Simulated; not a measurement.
# Rh2YSi2, PBE: a self-consistent calculation at fixed positions

Program: an electronic-structure code (development build), plane waves with its own PAW datasets. The cell is strained, with displaced atoms. It was generated, and needn't be a real material.

## Input

Lengths are in Å, energies in eV and positions fractional. Keys for the starting density, mixing and convergence are left out.

```yaml
crystal:
  lattice:
    - [-0.062173, 3.888728, 0.009555]
    - [3.877882, -0.062173, -0.007141]
    - [1.916641, 1.901522, -4.886303]
  atoms:
    - { symbol: Rh, position: [0.712867, 0.187716, 0.549106] }
    - { symbol: Rh, position: [0.283498, 0.780498, 0.513104] }
    - { symbol: "Y", position: [0.032415, 0.060981, 0.991736] }
    - { symbol: Si, position: [0.360221, 0.388817, 0.254233] }
    - { symbol: Si, position: [0.632031, 0.629493, 0.754688] }
kpoints:
  mp_grid: { grid: [5, 5, 4], shift: [0.0, 0.0, 0.0] }
magnetization:
  spin_polarized: false
scf:
  occupations: { method: fermi_dirac }
  lower_state_search: "off"
hamiltonian:
  pseudopotentials: { kind: paw }
  xc: pbe
basis:
  ecutwfc: 420
```

## Result

- Free energy: -17929.0162 eV per cell, -3585.8032 eV per atom (its zero depends on the PAW datasets)
- Energy extrapolated to zero smearing: -17928.9766 eV per cell
- Valence electrons: 53
- k-points at the start of the run: 51
- Spin: not polarised

Electrons near each atom are the smooth valence density's integral over a sphere (radii in Å: Rh 1.40, Y 1.40, Si 1.40). The spheres may overlap, only waves up to 11 Å⁻¹ are summed, and the values aren't ionic charges.

| Atom | Electrons |
|---|---|
| Rh 1 | 17.09 |
| Rh 2 | 17.03 |
| Y 3 | 9.07 |
| Si 4 | 4.05 |
| Si 5 | 4.88 |

Long-wave Fourier components of the smooth valence density, as its integral over the cell times exp(-iG·r), in electrons:

| h k l | d, Å | Re | Im |
|---|---|---|---|
| 0 0 1 | 4.887 | -19.5 | 5.91 |
| 1 0 0 | 3.618 | -1.40 | -1.42 |
| 0 1 1 | 3.608 | -0.63 | -1.50 |
| 1 0 1 | 3.606 | 6.38 | -1.48 |
| 0 1 0 | 3.599 | 10.5 | -1.55 |
| 1 -1 0 | 2.790 | -13.5 | 2.83 |
| 1 1 1 | 2.702 | -12.4 | -0.91 |
| 1 0 -1 | 2.503 | 10.7 | 0.23 |
| 0 1 2 | 2.499 | 5.89 | -1.58 |
| 1 0 2 | 2.491 | 4.94 | -0.47 |
| 0 1 -1 | 2.490 | -2.24 | -3.85 |
| 0 0 2 | 2.444 | 18.6 | -6.04 |
| 1 -1 -1 | 2.429 | 21.1 | 2.31 |
| 1 -1 1 | 2.417 | 20.1 | -3.87 |

This state isn't known to be the ground state.
